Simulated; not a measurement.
# TmAs, r2SCANh: a self-consistent calculation at fixed positions

Program: an electronic-structure code (development build), plane waves with its own PAW datasets. The cell matches entry 9008750 of the Crystallography Open Database, at 0.983 times its volume per atom.

## Input

Lengths are in Å, energies in eV and positions fractional. Keys for the starting density, mixing and convergence are left out.

```yaml
crystal:
  lattice:
    - [0.0, 2.839513, 2.839513]
    - [2.839513, 0.0, 2.839513]
    - [2.839513, 2.839513, 0.0]
  atoms:
    - { symbol: Tm, position: [0.0, 0.0, 0.0], spin: 2.0 }
    - { symbol: As, position: [0.5, 0.5, 0.5] }
kpoints:
  mp_grid: { grid: [3, 3, 3], shift: [0, 0, 0] }
magnetization:
  spin_polarized: true
scf:
  occupations: { method: fermi_dirac }
hamiltonian:
  pseudopotentials: { kind: paw }
  xc: r2scanh
basis:
  ecutwfc: 500
```

## Result

The hybrid ran on the mesh above. Its free energy and density were then corrected to a 6×6×6 mesh, by adding the change that an r2SCAN run showed between the two meshes.

- Free energy: -17788.3928 eV per cell, -8894.1964 eV per atom (its zero depends on the PAW datasets)
- Valence electrons: 38
- Spin: collinear
- Total spin moment of the cell: about 2.1 μB

Electrons near each atom are the smooth valence density's integral over a sphere (radii in Å: Tm 1.40, As 1.40). The spheres may overlap, only waves up to 11 Å⁻¹ are summed, and the values aren't ionic charges. The spin moments are the program's own, from other spheres that don't overlap.

| Atom | Electrons | Spin moment, μB |
|---|---|---|
| Tm 1 | 20.59 | 1.98 |
| As 2 | 14.33 | -0.04 |

Long-wave Fourier components of the smooth valence density, as its integral over the cell times exp(-iG·r), in electrons:

| h k l | d, Å | Re | Im |
|---|---|---|---|
| 0 1 0 | 3.279 | 5.59 | 0.00 |
| 1 0 0 | 3.279 | 5.59 | 0.00 |
| 1 1 1 | 3.279 | 5.59 | 0.00 |
| 0 0 1 | 3.279 | 5.59 | 0.00 |
| 0 1 1 | 2.840 | 24.8 | 0.00 |
| 1 0 1 | 2.840 | 24.8 | 0.00 |
| 1 1 0 | 2.840 | 24.8 | 0.00 |
| 1 1 2 | 2.008 | 18.6 | 0.00 |
| 1 -1 0 | 2.008 | 18.6 | 0.00 |
| 0 1 -1 | 2.008 | 18.6 | 0.00 |
| 1 0 -1 | 2.008 | 18.6 | 0.00 |
| 1 2 1 | 2.008 | 18.6 | 0.00 |
| 2 1 1 | 2.008 | 18.6 | 0.00 |
| 0 2 1 | 1.712 | 3.73 | 0.00 |

This state isn't known to be the ground state. A hybrid can settle in a wrong state on a partly filled d or f shell, so these values are doubtful.
